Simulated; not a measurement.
# O8Rb8Hg4, r2SCAN: a self-consistent calculation at fixed positions

Program: an electronic-structure code (development build), plane waves with its own PAW datasets. The cell is strained, with displaced atoms. It was generated, and needn't be a real material.

## Input

Lengths are in Å, energies in eV and positions fractional. Keys for the starting density, mixing and convergence are left out.

```yaml
crystal:
  lattice:
    - [0.021369, 8.159168, 0.006094]
    - [8.211725, 0.021369, 0.020726]
    - [2.04047, 2.0399, -7.082488]
  atoms:
    - { symbol: O, position: [0.053767, 0.07663, 0.733283] }
    - { symbol: O, position: [0.103429, 0.57746, 0.713556] }
    - { symbol: O, position: [0.581616, 0.065335, 0.726343] }
    - { symbol: O, position: [0.581825, 0.583739, 0.712606] }
    - { symbol: O, position: [0.438958, 0.417509, 0.294712] }
    - { symbol: O, position: [0.450702, 0.928136, 0.284303] }
    - { symbol: O, position: [0.942262, 0.420743, 0.274328] }
    - { symbol: O, position: [0.936086, 0.950432, 0.26826] }
    - { symbol: Rb, position: [0.171193, 0.181768, 0.289802] }
    - { symbol: Rb, position: [0.141579, 0.675657, 0.326358] }
    - { symbol: Rb, position: [0.662113, 0.161057, 0.332388] }
    - { symbol: Rb, position: [0.691754, 0.661539, 0.32245] }
    - { symbol: Rb, position: [0.331167, 0.334317, 0.670412] }
    - { symbol: Rb, position: [0.322031, 0.839812, 0.678235] }
    - { symbol: Rb, position: [0.857811, 0.331801, 0.651226] }
    - { symbol: Rb, position: [0.822736, 0.827722, 0.679456] }
    - { symbol: Hg, position: [0.01097, 0.015959, 0.010132] }
    - { symbol: Hg, position: [7.5e-05, 0.472271, 0.007196] }
    - { symbol: Hg, position: [0.481064, 0.018389, 0.966161] }
    - { symbol: Hg, position: [0.498507, 0.506326, 0.996338] }
kpoints:
  mp_grid: { grid: [3, 3, 3], shift: [0.5, 0.5, 0.0] }
magnetization:
  spin_polarized: false
scf:
  occupations: { method: methfessel_paxton, width: 0.017 }
  lower_state_search: "off"
hamiltonian:
  pseudopotentials: { kind: paw }
  xc: r2scan
basis:
  ecutwfc: 500
```

## Result

- Free energy: -86083.1192 eV per cell, -4304.1560 eV per atom (its zero depends on the PAW datasets)
- Energy extrapolated to zero smearing: -86083.1192 eV per cell
- Valence electrons: 200
- k-points at the start of the run: 14
- Spin: not polarised

Electrons near each atom are the smooth valence density's integral over a sphere (radii in Å: O 0.95, Rb 1.40, Hg 1.40). The spheres may overlap, only waves up to 11 Å⁻¹ are summed, and the values aren't ionic charges.

| Atom | Electrons |
|---|---|
| O 1 | 5.62 |
| O 2 | 5.55 |
| O 3 | 5.82 |
| O 4 | 5.58 |
| O 5 | 5.53 |
| O 6 | 5.49 |
| O 7 | 5.68 |
| O 8 | 5.73 |
| Rb 9 | 7.51 |
| Rb 10 | 7.49 |
| Rb 11 | 7.51 |
| Rb 12 | 7.49 |
| Rb 13 | 7.50 |
| Rb 14 | 7.50 |
| Rb 15 | 7.50 |
| Rb 16 | 7.49 |
| Hg 17 | 19.12 |
| Hg 18 | 18.86 |
| Hg 19 | 19.14 |
| Hg 20 | 18.69 |

Long-wave Fourier components of the smooth valence density, as the integral over the cell of the density times exp(-iG·r), in electrons:

| h k l | d, Å | Re | Im |
|---|---|---|---|
| 0 1 0 | 7.898 | 0.88 | -7.33 |
| 1 0 0 | 7.844 | 2.69 | -2.82 |
| 0 0 1 | 7.089 | 36.1 | 1.29 |
| 0 1 1 | 6.184 | -0.44 | -2.92 |
| 1 0 1 | 6.172 | 2.95 | -12.1 |
| 1 -1 0 | 5.773 | 0.94 | 2.57 |
| 1 1 0 | 5.379 | -2.71 | -5.14 |
| 1 1 1 | 5.362 | 0.56 | -9.19 |
| 0 1 -1 | 4.678 | 4.70 | -8.42 |
| 1 0 -1 | 4.660 | -0.51 | 1.67 |
| 1 -1 1 | 4.482 | 0.98 | -2.74 |
| 1 -1 -1 | 4.471 | 5.56 | 3.65 |
| 0 2 0 | 3.949 | 60.6 | -2.82 |
| 0 2 1 | 3.938 | 63.1 | -1.93 |

This state isn't known to be the ground state.
